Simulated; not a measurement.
# ThNi2, r2SCAN: a self-consistent calculation at fixed positions

Program: an electronic-structure code (development build), plane waves with its own PAW datasets. The cell matches entry 1538951 of the Crystallography Open Database, at 1.040 times its volume per atom.

## Input

Lengths are in Å, energies in eV and positions fractional. Keys for the starting density, mixing and convergence are left out.

```yaml
crystal:
  lattice:
    - [4.01937746, 0.0, 0.0]
    - [-2.00968873, 3.48088017, 0.0]
    - [0.0, 0.0, 3.89576666]
  atoms:
    - { symbol: Th, position: [0.0, 0.0, 0.0] }
    - { symbol: Ni, position: [0.3333, 0.6667, 0.5] }
    - { symbol: Ni, position: [0.6666, 0.3333, 0.5] }
kpoints:
  mp_grid: { grid: [5, 5, 5], shift: [0.0, 0.0, 0.0] }
magnetization:
  spin_polarized: false
scf:
  occupations: { method: fermi_dirac }
  lower_state_search: "off"
hamiltonian:
  pseudopotentials: { kind: paw }
  xc: r2scan
basis:
  ecutwfc: 500
```

## Result

- Free energy: -24936.2314 eV per cell, -8312.0771 eV per atom (its zero depends on the PAW datasets)
- Energy extrapolated to zero smearing: -24936.1647 eV per cell
- Valence electrons: 48
- k-points at the start of the run: 27
- Spin: not polarised

Electrons near each atom are the smooth valence density's integral over a sphere (radii in Å: Th 1.40, Ni 1.38). The spheres may overlap, only waves up to 11 Å⁻¹ are summed, and the values aren't ionic charges.

| Atom | Electrons |
|---|---|
| Th 1 | 8.48 |
| Ni 2 | 17.89 |
| Ni 3 | 17.89 |

Long-wave Fourier components of the smooth valence density, as its integral over the cell times exp(-iG·r), in electrons:

| h k l | d, Å | Re | Im |
|---|---|---|---|
| 0 0 1 | 3.896 | -24.5 | 0.00 |
| 1 0 0 | 3.481 | -9.60 | 0.00 |
| 1 -1 0 | 3.481 | -9.60 | 0.00 |
| 0 1 0 | 3.481 | -9.59 | 0.00 |
| 1 0 1 | 2.596 | 15.3 | 0.00 |
| 1 0 -1 | 2.596 | 15.3 | 0.00 |
| 1 -1 1 | 2.596 | 15.3 | 0.00 |
| 1 -1 -1 | 2.596 | 15.3 | 0.00 |
| 0 1 1 | 2.596 | 15.3 | 0.00 |
| 0 1 -1 | 2.596 | 15.3 | 0.00 |
| 2 -1 0 | 2.010 | 22.0 | 0.01 |
| 1 1 0 | 2.010 | 22.0 | 0.01 |
| 1 -2 0 | 2.010 | 22.0 | 0.01 |
| 0 0 2 | 1.948 | 21.2 | 0.00 |

This state isn't known to be the ground state.
